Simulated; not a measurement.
# Cl4Ir2, r2SCAN: a self-consistent calculation at fixed positions

Program: an electronic-structure code (development build), plane waves with its own PAW datasets. The cell is a known structure type with other elements put in, at an estimated volume. It was generated, and needn't be a real material.

## Input

Lengths are in Å, energies in eV and positions fractional. Keys for the starting density, mixing and convergence are left out.

```yaml
crystal:
  lattice:
    - [0.0, 0.0, 5.407647]
    - [5.467651, 0.0, 0.0]
    - [2.733826, 5.072966, -2.703823]
  atoms:
    - { symbol: Cl, position: [0.11171, 0.09529, 0.22342] }
    - { symbol: Cl, position: [0.88829, 0.90471, 0.77658] }
    - { symbol: Cl, position: [0.38829, 0.31871, 0.77658] }
    - { symbol: Cl, position: [0.61171, 0.68129, 0.22342] }
    - { symbol: Ir, position: [0.25, 0.0, 0.0] }
    - { symbol: Ir, position: [0.75, 0.0, 0.0] }
kpoints:
  mp_grid: { grid: [4, 4, 4], shift: [0.0, 0.0, 0.0] }
magnetization:
  spin_polarized: false
scf:
  occupations: { method: tetrahedron }
  lower_state_search: "off"
hamiltonian:
  pseudopotentials: { kind: paw }
  xc: r2scan
basis:
  ecutwfc: 500
```

## Result

- Free energy: -28225.9381 eV per cell, -4704.3230 eV per atom (its zero depends on the PAW datasets)
- Valence electrons: 62
- k-points at the start of the run: 18
- Spin: not polarised

Electrons near each atom are the smooth valence density's integral over a sphere (radii in Å: Cl 1.28, Ir 1.40). The spheres may overlap, only waves up to 11 Å⁻¹ are summed, and the values aren't ionic charges.

| Atom | Electrons |
|---|---|
| Cl 1 | 6.78 |
| Cl 2 | 6.78 |
| Cl 3 | 6.78 |
| Cl 4 | 6.78 |
| Ir 5 | 17.06 |
| Ir 6 | 17.06 |

Long-wave Fourier components of the smooth valence density, as its integral over the cell times exp(-iG·r), in electrons:

| h k l | d, Å | Re | Im |
|---|---|---|---|
| 0 0 1 | 5.073 | 31.3 | 0.00 |
| 0 1 0 | 4.813 | 31.3 | 0.00 |
| 0 1 1 | 4.813 | 31.3 | 0.00 |
| 1 1 1 | 3.064 | -13.5 | 0.00 |
| 1 1 -1 | 3.064 | 13.5 | 0.00 |
| 1 -1 -2 | 3.064 | -13.5 | 0.00 |
| 1 -1 0 | 3.064 | 13.5 | 0.00 |
| 0 1 2 | 2.876 | 17.2 | 0.00 |
| 0 1 -1 | 2.876 | 17.2 | 0.00 |
| 0 2 1 | 2.734 | 7.99 | 0.00 |
| 2 0 -1 | 2.704 | -6.18 | 0.00 |
| 0 0 2 | 2.537 | 6.88 | 0.00 |
| 0 2 0 | 2.407 | 14.1 | 0.00 |
| 0 2 2 | 2.407 | 14.1 | 0.00 |

This state isn't known to be the ground state.
